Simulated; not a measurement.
# Br4Se4, a composed functional: a self-consistent calculation at fixed positions

Program: an electronic-structure code (development build), plane waves with its own PAW datasets. The cell is strained, with displaced atoms. It was generated, and needn't be a real material.

## Input

Lengths are in Å, energies in eV and positions fractional. Keys for the starting density, mixing and convergence are left out.

```yaml
crystal:
  lattice:
    - [-14.456785, 0.043495, 0.060136]
    - [-0.000922, -3.390371, 2.677321]
    - [-0.021771, 3.414914, 2.708498]
  atoms:
    - { symbol: Br, position: [0.827808, 0.000588, 0.101325] }
    - { symbol: Br, position: [0.176633, 0.99565, 0.917091] }
    - { symbol: Br, position: [0.672584, 0.351032, 0.596696] }
    - { symbol: Br, position: [0.350043, 0.542762, 0.485558] }
    - { symbol: Se, position: [0.924463, 0.135753, 0.446045] }
    - { symbol: Se, position: [0.037151, 0.397923, 0.179731] }
    - { symbol: Se, position: [0.545681, 0.705558, 0.935358] }
    - { symbol: Se, position: [0.452227, 0.930107, 0.587205] }
kpoints:
  mp_grid: { grid: [1, 3, 3], shift: [0, 0, 0] }
magnetization:
  spin_polarized: false
scf:
  occupations: { method: fermi_dirac, width: 0.0174 }
hamiltonian:
  pseudopotentials: { kind: paw }
  xc:
    exchange: pbe
    correlation: pbe
    exx: [{ coeff: 0.309, omega: 1.072 }, { coeff: 0.112 }]
basis:
  ecutwfc: 420
```

## Result

The hybrid ran on the mesh above. Its free energy and density were then corrected to a 2×4×4 mesh, by adding the change that a PBE run showed between the two meshes.

- Free energy: -33020.2952 eV per cell, -4127.5369 eV per atom (its zero depends on the PAW datasets)
- Valence electrons: 92
- k-points at the start of the run: 5
- Spin: not polarised

Electrons near each atom are the smooth valence density's integral over a sphere (radii in Å: Br 1.40, Se 1.40). The spheres may overlap, only waves up to 11 Å⁻¹ are summed, and the values aren't ionic charges.

| Atom | Electrons |
|---|---|
| Br 1 | 6.37 |
| Br 2 | 5.90 |
| Br 3 | 5.96 |
| Br 4 | 6.15 |
| Se 5 | 15.23 |
| Se 6 | 14.69 |
| Se 7 | 14.76 |
| Se 8 | 15.02 |

Long-wave Fourier components of the smooth valence density, as its integral over the cell times exp(-iG·r), in electrons:

| h k l | d, Å | Re | Im |
|---|---|---|---|
| 1 0 0 | 14.456 | -1.74 | 3.73 |
| 2 0 0 | 7.228 | 34.0 | 6.34 |
| 3 0 0 | 4.819 | -4.99 | 2.66 |
| 0 0 1 | 4.242 | -6.31 | -2.32 |
| 0 1 0 | 4.204 | 7.99 | -1.88 |
| 1 0 1 | 4.082 | 2.57 | -27.3 |
| 1 0 -1 | 4.059 | -0.43 | 26.7 |
| 1 1 0 | 4.040 | 2.24 | -28.7 |
| 1 -1 0 | 4.034 | -7.41 | 34.0 |
| 2 0 1 | 3.675 | 0.85 | -28.1 |
| 2 0 -1 | 3.642 | -4.82 | -20.3 |
| 2 1 0 | 3.639 | 4.38 | 20.5 |
| 2 -1 0 | 3.630 | -3.96 | 13.4 |
| 4 0 0 | 3.614 | 5.63 | 3.61 |

This state isn't known to be the ground state.
